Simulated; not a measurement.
# Ru3B2Ce, PBE with spin-orbit coupling: a self-consistent calculation at fixed positions

Program: an electronic-structure code (development build), plane waves with its own PAW datasets. The cell is strained, with displaced atoms. It was generated, and needn't be a real material.

## Input

Lengths are in Å, energies in eV and positions fractional. Keys for the starting density, mixing and convergence are left out.

```yaml
crystal:
  lattice:
    - [5.46853941, -0.00532908, 0.00218567]
    - [-2.73888482, 4.75642518, -0.00269463]
    - [0.0011828, -0.00100093, 2.965254]
  atoms:
    - { symbol: Ru, position: [0.52153037, 0.00651822, 0.47483206], spin: 2, spin_axis: [0.0004, -0.00034, 1.0] }
    - { symbol: Ru, position: [0.50267627, 0.50725999, 0.51470122], spin: 2, spin_axis: [0.0004, -0.00034, 1.0] }
    - { symbol: Ru, position: [0.97238571, 0.47449759, 0.53265157], spin: 2, spin_axis: [0.0004, -0.00034, 1.0] }
    - { symbol: B, position: [0.35960701, 0.66416708, 0.93557344] }
    - { symbol: B, position: [0.6860834, 0.35207495, 0.04258056] }
    - { symbol: Ce, position: [0.99608583, 0.01284191, 0.0130586], spin: 1, spin_axis: [0.0004, -0.00034, 1.0] }
kpoints:
  mp_grid: { grid: [4, 4, 6], shift: [0.5, 0.0, 0.5] }
magnetization:
  noncollinear: true
  spin_orbit: true
scf:
  occupations: { method: gaussian, width: 0.0148 }
hamiltonian:
  pseudopotentials: { kind: paw_fr }
  xc: pbe
basis:
  ecutwfc: 420
```

## Result

- Free energy: -24535.7875 eV per cell, -4089.2979 eV per atom (its zero depends on the PAW datasets)
- Energy extrapolated to zero smearing: -24535.7870 eV per cell
- Valence electrons: 66
- k-points at the start of the run: 96
- Spin: spinor wavefunctions, with every site's spin moment under 0.01 μB

Electrons near each atom are the smooth valence density's integral over a sphere (radii in Å: Ru 1.40, B 1.15, Ce 1.40). The spheres may overlap, only waves up to 11 Å⁻¹ are summed, and the values aren't ionic charges.

| Atom | Electrons |
|---|---|
| Ru 1 | 15.62 |
| Ru 2 | 15.79 |
| Ru 3 | 15.75 |
| B 4 | 3.36 |
| B 5 | 3.50 |
| Ce 6 | 9.57 |

Long-wave Fourier components of the smooth valence density, as its integral over the cell times exp(-iG·r), in electrons:

| h k l | d, Å | Re | Im |
|---|---|---|---|
| 0 1 0 | 4.754 | -7.29 | -2.54 |
| 1 -1 0 | 4.744 | -6.82 | 2.45 |
| 1 0 0 | 4.736 | -7.32 | 4.75 |
| 0 0 1 | 2.965 | -21.2 | 1.16 |
| 1 -2 0 | 2.744 | -2.92 | -0.88 |
| 1 1 0 | 2.740 | -2.23 | -2.63 |
| 2 -1 0 | 2.734 | -2.99 | -3.88 |
| 0 1 -1 | 2.517 | 10.4 | 4.93 |
| 1 -1 1 | 2.516 | 9.56 | -0.41 |
| 0 1 1 | 2.515 | 9.45 | -2.99 |
| 1 0 1 | 2.514 | 10.7 | -0.61 |
| 1 -1 -1 | 2.513 | 10.6 | -0.66 |
| 1 0 -1 | 2.513 | 9.79 | -4.00 |
| 0 2 0 | 2.377 | 23.9 | 0.71 |

This state isn't known to be the ground state. An open f shell has many self-consistent states, and a run often ends in a higher one.
